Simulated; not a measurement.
# IrSi3LaB, a composed functional: a self-consistent calculation at fixed positions

Program: an electronic-structure code (development build), plane waves with its own PAW datasets. The cell is a crystal's, with a point defect. It was generated, and needn't be a real material.

## Input

Lengths are in Å, energies in eV and positions fractional. Keys for the starting density, mixing and convergence are left out.

```yaml
crystal:
  lattice:
    - [0.022647, 4.401643, -0.004227]
    - [4.456498, 0.022647, -0.008829]
    - [2.249715, 2.217001, -5.074449]
  atoms:
    - { symbol: Ir, position: [0.999172, 0.004266, 0.998891] }
    - { symbol: Si, position: [0.768761, 0.762799, 0.484715] }
    - { symbol: Si, position: [0.613361, 0.10008, 0.786637] }
    - { symbol: Si, position: [0.114116, 0.621943, 0.772727] }
    - { symbol: La, position: [0.336342, 0.358138, 0.306752] }
    - { symbol: B, position: [0.449876, 0.729887, 0.783044] }
kpoints:
  mp_grid: { grid: [5, 5, 4], shift: [0.5, 0.0, 0.5] }
magnetization:
  spin_polarized: false
scf:
  occupations: { method: fermi_dirac }
  lower_state_search: "off"
hamiltonian:
  pseudopotentials: { kind: paw }
  xc: { exchange: r2scan, correlation: pbe }
basis:
  ecutwfc: 500
```

## Result

- Free energy: -20284.4533 eV per cell, -3380.7422 eV per atom (its zero depends on the PAW datasets)
- Energy extrapolated to zero smearing: -20284.4280 eV per cell
- Valence electrons: 43
- k-points at the start of the run: 50
- Spin: not polarised

Electrons near each atom are the smooth valence density's integral over a sphere (radii in Å: Ir 1.40, Si 1.40, La 1.40, B 1.15). The spheres may overlap, only waves up to 11 Å⁻¹ are summed, and the values aren't ionic charges.

| Atom | Electrons |
|---|---|
| Ir 1 | 16.17 |
| Si 2 | 3.88 |
| Si 3 | 3.88 |
| Si 4 | 4.19 |
| La 5 | 8.19 |
| B 6 | 3.88 |

Long-wave Fourier components of the smooth valence density, as its integral over the cell times exp(-iG·r), in electrons:

| h k l | d, Å | Re | Im |
|---|---|---|---|
| 0 0 1 | 5.068 | 10.4 | 0.33 |
| 0 1 1 | 4.085 | 7.44 | 3.13 |
| 0 1 0 | 4.074 | 8.90 | -0.73 |
| 1 0 1 | 4.040 | 8.93 | 0.90 |
| 1 0 0 | 4.035 | 7.76 | -3.70 |
| 1 1 1 | 3.148 | 15.1 | 0.18 |
| 1 -1 0 | 3.116 | 13.0 | 2.61 |
| 0 1 2 | 2.697 | 11.6 | -0.16 |
| 0 1 -1 | 2.687 | 13.2 | -1.69 |
| 1 0 2 | 2.683 | 13.0 | 1.80 |
| 1 1 2 | 2.679 | 6.53 | -3.09 |
| 1 0 -1 | 2.678 | 10.9 | -0.09 |
| 1 1 0 | 2.669 | 7.31 | 3.11 |
| 1 -1 -1 | 2.656 | 7.70 | 5.13 |

This state isn't known to be the ground state.
